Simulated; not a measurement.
# Sn2Zn2P4, PBE: a self-consistent calculation at fixed positions

Program: an electronic-structure code (development build), plane waves with its own PAW datasets. The cell is a known structure type with other elements put in, at an estimated volume. It was generated, and needn't be a real material.

## Input

Lengths are in Å, energies in eV and positions fractional. Keys for the starting density, mixing and convergence are left out.

```yaml
crystal:
  lattice:
    - [0.0, 5.695478, 0.0]
    - [5.695478, 0.0, 0.0]
    - [2.847739, 2.847739, -5.612028]
  atoms:
    - { symbol: Sn, position: [0.5, 0.5, 0.0] }
    - { symbol: Sn, position: [0.25, 0.75, 0.5] }
    - { symbol: Zn, position: [0.0, 0.0, 0.0] }
    - { symbol: Zn, position: [0.75, 0.25, 0.5] }
    - { symbol: P, position: [0.375, 0.389, 0.75] }
    - { symbol: P, position: [0.611, 0.125, 0.25] }
    - { symbol: P, position: [0.875, 0.861, 0.75] }
    - { symbol: P, position: [0.139, 0.625, 0.25] }
kpoints:
  mp_grid: { grid: [4, 4, 3], shift: [0.0, 0.0, 0.0] }
magnetization:
  spin_polarized: false
scf:
  occupations: { method: fermi_dirac }
  lower_state_search: "off"
hamiltonian:
  pseudopotentials: { kind: paw }
  xc: pbe
basis:
  ecutwfc: 420
```

## Result

- Free energy: -21709.9475 eV per cell, -2713.7434 eV per atom (its zero depends on the PAW datasets)
- Energy extrapolated to zero smearing: -21709.9473 eV per cell
- Valence electrons: 72
- k-points at the start of the run: 17
- Spin: not polarised

Electrons near each atom are the smooth valence density's integral over a sphere (radii in Å: Sn 1.40, Zn 1.40, P 1.39). The spheres may overlap, only waves up to 11 Å⁻¹ are summed, and the values aren't ionic charges.

| Atom | Electrons |
|---|---|
| Sn 1 | 12.53 |
| Sn 2 | 12.53 |
| Zn 3 | 11.20 |
| Zn 4 | 11.20 |
| P 5 | 4.69 |
| P 6 | 4.69 |
| P 7 | 4.69 |
| P 8 | 4.69 |

Long-wave Fourier components of the smooth valence density, as its integral over the cell times exp(-iG·r), in electrons:

| h k l | d, Å | Re | Im |
|---|---|---|---|
| 0 1 0 | 5.079 | -1.22 | 1.22 |
| 0 1 1 | 5.079 | -1.22 | -1.22 |
| 1 0 0 | 5.079 | -1.22 | -1.22 |
| 1 0 1 | 5.079 | -1.22 | 1.22 |
| 1 1 0 | 3.272 | 35.0 | 8.65 |
| 1 1 2 | 3.272 | 35.0 | -8.65 |
| 1 -1 1 | 3.272 | 35.0 | 8.65 |
| 1 -1 -1 | 3.272 | 35.0 | -8.65 |
| 0 1 2 | 3.127 | 0.50 | -0.50 |
| 0 1 -1 | 3.127 | 0.50 | 0.50 |
| 1 0 2 | 3.127 | 0.50 | 0.50 |
| 1 0 -1 | 3.127 | 0.50 | -0.50 |
| 0 2 1 | 2.848 | 25.6 | 0.00 |
| 2 0 1 | 2.848 | 25.6 | 0.00 |

This state isn't known to be the ground state.
